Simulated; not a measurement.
# HgY, PBE: a self-consistent calculation at fixed positions

Program: an electronic-structure code (development build), plane waves with its own PAW datasets. The cell is strained, with displaced atoms. It was generated, and needn't be a real material.

## Input

Lengths are in Å, energies in eV and positions fractional. Keys for the starting density, mixing and convergence are left out.

```yaml
crystal:
  lattice:
    - [3.778749, 0.070807, 0.096913]
    - [0.070807, 3.630613, -0.008422]
    - [0.096913, -0.008422, 3.777532]
  atoms:
    - { symbol: Hg, position: [0.997387, 0.047537, 0.994324] }
    - { symbol: "Y", position: [0.469098, 0.46451, 0.477803] }
kpoints:
  mp_grid: { grid: [5, 5, 5], shift: [0.5, 0.5, 0.0] }
magnetization:
  spin_polarized: false
scf:
  occupations: { method: fermi_dirac }
  lower_state_search: "off"
hamiltonian:
  pseudopotentials: { kind: paw }
  xc: pbe
basis:
  ecutwfc: 420
```

## Result

- Free energy: -17663.0785 eV per cell, -8831.5392 eV per atom (its zero depends on the PAW datasets)
- Energy extrapolated to zero smearing: -17663.0489 eV per cell
- Valence electrons: 31
- k-points at the start of the run: 63
- Spin: not polarised

Electrons near each atom are the smooth valence density's integral over a sphere (radii in Å: Hg 1.40, Y 1.40). The spheres may overlap, only waves up to 11 Å⁻¹ are summed, and the values aren't ionic charges.

| Atom | Electrons |
|---|---|
| Hg 1 | 18.69 |
| Y 2 | 8.82 |

Long-wave Fourier components of the smooth valence density, as its integral over the cell times exp(-iG·r), in electrons:

| h k l | d, Å | Re | Im |
|---|---|---|---|
| 0 0 1 | 3.774 | 8.22 | -0.39 |
| 1 0 0 | 3.773 | 8.28 | -1.03 |
| 0 1 0 | 3.629 | 7.59 | -5.66 |
| 1 0 1 | 2.740 | 15.8 | 2.12 |
| 1 1 0 | 2.667 | 14.8 | -1.30 |
| 0 1 -1 | 2.623 | 14.7 | -3.24 |
| 0 1 1 | 2.608 | 14.6 | -1.30 |
| 1 0 -1 | 2.602 | 15.2 | 0.03 |
| 1 -1 0 | 2.567 | 14.5 | 3.21 |
| 1 1 1 | 2.212 | 5.64 | -4.03 |
| 1 -1 1 | 2.162 | 4.74 | 2.60 |
| 1 1 -1 | 2.146 | 4.89 | -3.57 |
| 1 -1 -1 | 2.085 | 4.74 | 2.78 |
| 0 0 2 | 1.887 | 9.40 | 1.19 |

This state isn't known to be the ground state.
